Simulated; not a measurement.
# Bi4Se4Te2Pb, PBE: a self-consistent calculation at fixed positions

Program: an electronic-structure code (development build), plane waves with its own PAW datasets. The cell is a crystal's, with a point defect. It was generated, and needn't be a real material.

## Input

Lengths are in Å, energies in eV and positions fractional. Keys for the starting density, mixing and convergence are left out.

```yaml
crystal:
  lattice:
    - [6.364595, 3.527384, 0.183118]
    - [-2.236371, 3.726292, 0.064086]
    - [-2.040764, 1.526849, 10.026242]
  atoms:
    - { symbol: Bi, position: [0.197233, 0.436407, 0.19723] }
    - { symbol: Bi, position: [0.698221, 0.916761, 0.197744] }
    - { symbol: Bi, position: [0.275787, 0.080025, 0.815653] }
    - { symbol: Bi, position: [0.796055, 0.536216, 0.81202] }
    - { symbol: Se, position: [0.096577, 0.684499, 0.648455] }
    - { symbol: Se, position: [0.596924, 0.202306, 0.628423] }
    - { symbol: Se, position: [0.384602, 0.802567, 0.361309] }
    - { symbol: Se, position: [0.880933, 0.32476, 0.378853] }
    - { symbol: Te, position: [0.997786, 0.981261, 0.998547] }
    - { symbol: Te, position: [0.494805, 0.513657, 0.996127] }
    - { symbol: Pb, position: [0.914406, 0.281301, 0.629276] }
kpoints:
  mp_grid: { grid: [3, 4, 2], shift: [0.0, 0.0, 0.0] }
magnetization:
  spin_polarized: false
scf:
  occupations: { method: fermi_dirac }
hamiltonian:
  pseudopotentials: { kind: paw }
  xc: pbe
basis:
  ecutwfc: 420
```

## Result

- Free energy: -97323.7485 eV per cell, -8847.6135 eV per atom (its zero depends on the PAW datasets)
- Energy extrapolated to zero smearing: -97323.6555 eV per cell
- Valence electrons: 170
- k-points at the start of the run: 14
- Spin: not polarised

Electrons near each atom are the smooth valence density's integral over a sphere (radii in Å: Bi 1.40, Se 1.40, Te 1.40, Pb 1.40). The spheres may overlap, only waves up to 11 Å⁻¹ are summed, and the values aren't ionic charges.

| Atom | Electrons |
|---|---|
| Bi 1 | 12.69 |
| Bi 2 | 12.68 |
| Bi 3 | 12.80 |
| Bi 4 | 12.89 |
| Se 5 | 15.41 |
| Se 6 | 15.13 |
| Se 7 | 14.83 |
| Se 8 | 14.98 |
| Te 9 | 14.19 |
| Te 10 | 14.11 |
| Pb 11 | 12.75 |

Long-wave Fourier components of the smooth valence density, as its integral over the cell times exp(-iG·r), in electrons:

| h k l | d, Å | Re | Im |
|---|---|---|---|
| 0 0 1 | 10.012 | 0.31 | 10.3 |
| 1 0 0 | 7.257 | 12.0 | 5.95 |
| 1 0 -1 | 6.083 | -1.85 | -16.9 |
| 1 0 1 | 5.688 | -9.58 | 3.77 |
| 0 0 2 | 5.006 | -15.2 | -6.99 |
| 0 1 1 | 4.271 | 14.3 | 7.69 |
| 1 0 -2 | 4.263 | -7.63 | 10.6 |
| 0 1 0 | 4.216 | -6.53 | -8.59 |
| 1 0 2 | 3.991 | 3.39 | -4.37 |
| 1 -1 -1 | 3.757 | 7.94 | -0.21 |
| 0 1 2 | 3.692 | -6.13 | -0.95 |
| 1 -1 0 | 3.671 | -21.1 | 3.46 |
| 2 0 0 | 3.628 | 5.22 | 6.80 |
| 1 1 0 | 3.620 | 14.9 | -9.24 |

This state isn't known to be the ground state.
